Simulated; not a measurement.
# NdBi2O4Cl, PBE: a self-consistent calculation at fixed positions

Program: an electronic-structure code (development build), plane waves with its own PAW datasets. The cell is disordered. It was generated, and needn't be a real material.

## Input

Lengths are in Å, energies in eV and positions fractional. Keys for the starting density, mixing and convergence are left out.

```yaml
crystal:
  lattice:
    - [5.749265, -0.747765, 0.648928]
    - [0.866746, 5.260571, 0.563747]
    - [-0.454949, 0.023343, 4.690754]
  atoms:
    - { symbol: Nd, position: [0.500339, 0.531123, 0.786966] }
    - { symbol: Bi, position: [0.008566, 0.302589, 0.065301] }
    - { symbol: Bi, position: [0.829158, 0.796819, 0.256716] }
    - { symbol: O, position: [0.204559, 0.039998, 0.47984] }
    - { symbol: O, position: [0.235527, 0.632049, 0.282486] }
    - { symbol: O, position: [0.609468, 0.176643, 0.390821] }
    - { symbol: O, position: [0.903812, 0.178975, 0.574751] }
    - { symbol: Cl, position: [0.402518, 0.00881, 0.08783] }
kpoints:
  mp_grid: { grid: [3, 4, 4], shift: [0.5, 0.5, 0.0] }
magnetization:
  spin_polarized: false
scf:
  occupations: { method: fermi_dirac }
  lower_state_search: "off"
hamiltonian:
  pseudopotentials: { kind: paw }
  xc: pbe
basis:
  ecutwfc: 420
```

## Result

- Free energy: -35462.1985 eV per cell, -4432.7748 eV per atom (its zero depends on the PAW datasets)
- Energy extrapolated to zero smearing: -35461.8251 eV per cell
- Valence electrons: 75
- k-points at the start of the run: 24
- Spin: not polarised

Electrons near each atom are the smooth valence density's integral over a sphere (radii in Å: Nd 1.40, Bi 1.40, O 0.95, Cl 1.28). The spheres may overlap, only waves up to 11 Å⁻¹ are summed, and the values aren't ionic charges.

| Atom | Electrons |
|---|---|
| Nd 1 | 11.36 |
| Bi 2 | 12.70 |
| Bi 3 | 12.76 |
| O 4 | 5.34 |
| O 5 | 5.45 |
| O 6 | 5.39 |
| O 7 | 5.39 |
| Cl 8 | 6.25 |

Long-wave Fourier components of the smooth valence density, as its integral over the cell times exp(-iG·r), in electrons:

| h k l | d, Å | Re | Im |
|---|---|---|---|
| 1 0 0 | 5.828 | 4.75 | 2.56 |
| 0 1 0 | 5.332 | 1.31 | -5.26 |
| 0 0 1 | 4.692 | 1.12 | -15.7 |
| 1 1 0 | 4.023 | 2.83 | -5.15 |
| 1 -1 0 | 3.850 | 4.84 | 7.76 |
| 0 1 1 | 3.698 | -2.08 | -9.73 |
| 1 0 1 | 3.674 | 3.46 | -12.8 |
| 1 0 -1 | 3.635 | -0.56 | 8.44 |
| 0 1 -1 | 3.370 | -14.3 | 7.91 |
| 1 1 1 | 3.179 | 1.06 | 6.44 |
| 1 -1 -1 | 3.068 | 0.85 | 0.00 |
| 1 1 -1 | 2.943 | -17.4 | -18.5 |
| 2 0 0 | 2.914 | 5.15 | 5.42 |
| 1 -1 1 | 2.892 | -2.51 | 12.0 |

This state isn't known to be the ground state.
